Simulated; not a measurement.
# Cs4IAg2Cl4, a composed functional: a self-consistent calculation at fixed positions

Program: an electronic-structure code (development build), plane waves with its own PAW datasets. The system is an isolated atom, molecule or cluster in a periodic box.

## Input

Lengths are in Å, energies in eV and positions fractional. Keys for the starting density, mixing and convergence are left out.

```yaml
crystal:
  lattice:
    - [16.641917, 0.0, 0.0]
    - [0.0, 16.826319, 0.0]
    - [0.0, 0.0, 18.216391]
  atoms:
    - { symbol: Cs, position: [0.31497981, 0.362882941, 0.415948324] }
    - { symbol: Cs, position: [0.312999005, 0.690431202, 0.593858472] }
    - { symbol: Cs, position: [0.65966834, 0.658339945, 0.448977835] }
    - { symbol: I, position: [0.454373327, 0.537312855, 0.506528233] }
    - { symbol: Ag, position: [0.402817306, 0.61422529, 0.382018896] }
    - { symbol: Cl, position: [0.527349796, 0.65281014, 0.300789447] }
    - { symbol: Cl, position: [0.354696287, 0.507843752, 0.285945968] }
    - { symbol: Cs, position: [0.471395865, 0.493859196, 0.714054032] }
    - { symbol: Ag, position: [0.562419698, 0.414428825, 0.503220832] }
    - { symbol: Cl, position: [0.687000995, 0.455533317, 0.421929976] }
    - { symbol: Cl, position: [0.513007293, 0.309568798, 0.407498081] }
kpoints:
  mp_grid: { grid: [1, 1, 1], shift: [0.0, 0.0, 0.0] }
magnetization:
  spin_polarized: false
scf:
  occupations: { method: fermi_dirac }
  lower_state_search: "off"
hamiltonian:
  pseudopotentials: { kind: paw }
  xc: { exchange: pbe, correlation: pbe }
total_charge: 1
basis:
  ecutwfc: 420
```

## Result

- Free energy: -49699.9910 eV per cell, -4518.1810 eV per atom (its zero depends on the PAW datasets)
- Energy extrapolated to zero smearing: -49699.9698 eV per cell
- Valence electrons: 118
- k-points at the start of the run: 1
- Spin: not polarised

Electrons near each atom are the smooth valence density's integral over a sphere (radii in Å: Cs 1.40, I 1.40, Ag 1.40, Cl 1.28). The spheres may overlap, only waves up to 11 Å⁻¹ are summed, and the values aren't ionic charges.

| Atom | Electrons |
|---|---|
| Cs 1 | 6.67 |
| Cs 2 | 6.66 |
| Cs 3 | 6.66 |
| I 4 | 15.11 |
| Ag 5 | 17.88 |
| Cl 6 | 6.13 |
| Cl 7 | 6.13 |
| Cs 8 | 6.66 |
| Ag 9 | 17.89 |
| Cl 10 | 6.13 |
| Cl 11 | 6.13 |

Long-wave Fourier components of the smooth valence density, as its integral over the cell times exp(-iG·r), in electrons:

| h k l | d, Å | Re | Im |
|---|---|---|---|
| 0 0 1 | 18.216 | -89.1 | -27.3 |
| 0 1 0 | 16.826 | -88.1 | 12.0 |
| 1 0 0 | 16.642 | -88.8 | -15.0 |
| 0 1 1 | 12.360 | 70.8 | 13.4 |
| 0 1 -1 | 12.360 | 61.1 | -23.6 |
| 1 0 1 | 12.287 | 62.3 | 25.2 |
| 1 0 -1 | 12.287 | 70.7 | -12.7 |
| 1 1 0 | 11.832 | 76.6 | 2.79 |
| 1 -1 0 | 11.832 | 59.0 | 17.3 |
| 1 1 1 | 9.923 | -59.4 | -9.21 |
| 1 1 -1 | 9.923 | -56.3 | 6.70 |
| 1 -1 1 | 9.923 | -31.4 | -18.1 |
| 1 -1 -1 | 9.923 | -56.0 | 9.43 |
| 0 0 2 | 9.108 | 36.5 | 35.5 |

This state isn't known to be the ground state.
